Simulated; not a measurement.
# B2Ru3Er, a composed functional: a self-consistent calculation at fixed positions

Program: an electronic-structure code (development build), plane waves with its own PAW datasets. The cell matches entry 1510672 of the Crystallography Open Database, at 1.000 times its volume per atom.

## Input

Lengths are in Å, energies in eV and positions fractional. Keys for the starting density, mixing and convergence are left out.

```yaml
crystal:
  lattice:
    - [5.46602939, 0.0, 0.0]
    - [-2.73301469, 4.73371943, 0.0]
    - [0.0, 0.0, 3.01646436]
  atoms:
    - { symbol: B, position: [0.3333, 0.6667, 0.0] }
    - { symbol: B, position: [0.6666, 0.3333, 0.0] }
    - { symbol: Ru, position: [0.5, 0.0, 0.5] }
    - { symbol: Ru, position: [0.5, 0.5, 0.5] }
    - { symbol: Ru, position: [0.0, 0.5, 0.5] }
    - { symbol: Er, position: [0.0, 0.0, 0.0] }
kpoints:
  mp_grid: { grid: [4, 4, 6], shift: [0.0, 0.0, 0.0] }
magnetization:
  spin_polarized: false
scf:
  occupations: { method: fermi_dirac }
  lower_state_search: "off"
hamiltonian:
  pseudopotentials: { kind: paw }
  xc:
    exchange: { pbe: { weight: 1.0, kappa: 0.736, mu: 0.1479 } }
    correlation: lda
basis:
  ecutwfc: 420
```

## Result

- Free energy: -30011.0033 eV per cell, -5001.8339 eV per atom (its zero depends on the PAW datasets)
- Energy extrapolated to zero smearing: -30010.7030 eV per cell
- Valence electrons: 76
- k-points at the start of the run: 28
- Spin: not polarised

Electrons near each atom are the smooth valence density's integral over a sphere (radii in Å: B 1.15, Ru 1.40, Er 1.40). The spheres may overlap, only waves up to 11 Å⁻¹ are summed, and the values aren't ionic charges.

| Atom | Electrons |
|---|---|
| B 1 | 3.20 |
| B 2 | 3.20 |
| Ru 3 | 15.55 |
| Ru 4 | 15.55 |
| Ru 5 | 15.55 |
| Er 6 | 20.13 |

Long-wave Fourier components of the smooth valence density, as its integral over the cell times exp(-iG·r), in electrons:

| h k l | d, Å | Re | Im |
|---|---|---|---|
| 1 0 0 | 4.734 | 3.05 | 0.00 |
| 1 -1 0 | 4.734 | 3.05 | 0.00 |
| 0 1 0 | 4.734 | 3.05 | 0.00 |
| 0 0 1 | 3.017 | -11.7 | 0.00 |
| 2 -1 0 | 2.733 | 7.04 | 0.00 |
| 1 -2 0 | 2.733 | 7.04 | 0.00 |
| 1 1 0 | 2.733 | 7.04 | 0.00 |
| 1 -1 1 | 2.544 | 20.0 | 0.00 |
| 1 -1 -1 | 2.544 | 20.0 | 0.00 |
| 1 0 1 | 2.544 | 20.0 | 0.00 |
| 1 0 -1 | 2.544 | 20.0 | 0.00 |
| 0 1 1 | 2.544 | 20.0 | 0.00 |
| 0 1 -1 | 2.544 | 20.0 | 0.00 |
| 2 0 0 | 2.367 | 33.5 | 0.00 |

This state isn't known to be the ground state.
